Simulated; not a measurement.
# C2H4, a composed functional: a self-consistent calculation at fixed positions

Program: an electronic-structure code (development build), plane waves with its own PAW datasets. The system is an isolated atom, molecule or cluster in a periodic box.

## Input

Lengths are in Å, energies in eV and positions fractional. Keys for the starting density, mixing and convergence are left out.

```yaml
crystal:
  lattice:
    - [10.175821, 0.0, 0.0]
    - [0.0, 10.082308, 0.0]
    - [0.0, 0.0, 8.40005]
  atoms:
    - { symbol: C, position: [0.436939785, 0.476247852, 0.532388354] }
    - { symbol: C, position: [0.552883288, 0.526506118, 0.47558241] }
    - { symbol: H, position: [0.36874924, 0.543878152, 0.553297134] }
    - { symbol: H, position: [0.421227042, 0.372169384, 0.53049436] }
    - { symbol: H, position: [0.568106291, 0.627830616, 0.47087893] }
    - { symbol: H, position: [0.63125076, 0.455787237, 0.446702866] }
kpoints:
  mp_grid: { grid: [1, 1, 1], shift: [0, 0, 0] }
magnetization:
  spin_polarized: false
scf:
  occupations: { method: fermi_dirac }
hamiltonian:
  pseudopotentials: { kind: paw }
  xc:
    exchange: hjs_pbesol
    correlation: pbesol
    exx: { coeff: 0.332, omega: 0.155 }
basis:
  ecutwfc: 420
```

## Result

- Free energy: -559.4870 eV per cell, -93.2478 eV per atom (its zero depends on the PAW datasets)
- Valence electrons: 12
- k-points at the start of the run: 1
- Spin: not polarised

Electrons near each atom are the smooth valence density's integral over a sphere (radii in Å: C 1.06, H 0.66). The spheres may overlap, only waves up to 11 Å⁻¹ are summed, and the values aren't ionic charges.

| Atom | Electrons |
|---|---|
| C 1 | 4.63 |
| C 2 | 4.54 |
| H 3 | 1.01 |
| H 4 | 0.90 |
| H 5 | 0.94 |
| H 6 | 0.86 |

Long-wave Fourier components of the smooth valence density, as its integral over the cell times exp(-iG·r), in electrons:

| h k l | d, Å | Re | Im |
|---|---|---|---|
| 1 0 0 | 10.176 | -10.2 | -0.28 |
| 0 1 0 | 10.082 | -10.8 | 0.06 |
| 0 0 1 | 8.400 | -10.9 | 0.20 |
| 1 1 0 | 7.162 | 8.52 | 0.17 |
| 1 -1 0 | 7.162 | 9.78 | 0.35 |
| 1 0 1 | 6.478 | 10.3 | 0.09 |
| 1 0 -1 | 6.478 | 8.29 | 0.41 |
| 0 1 1 | 6.454 | 10.1 | -0.25 |
| 0 1 -1 | 6.454 | 9.51 | 0.12 |
| 1 1 1 | 5.450 | -8.90 | -0.02 |
| 1 1 -1 | 5.450 | -6.57 | -0.27 |
| 1 -1 1 | 5.450 | -9.53 | -0.15 |
| 1 -1 -1 | 5.450 | -8.31 | -0.48 |
| 2 0 0 | 5.088 | 5.92 | 0.39 |

This state isn't known to be the ground state.
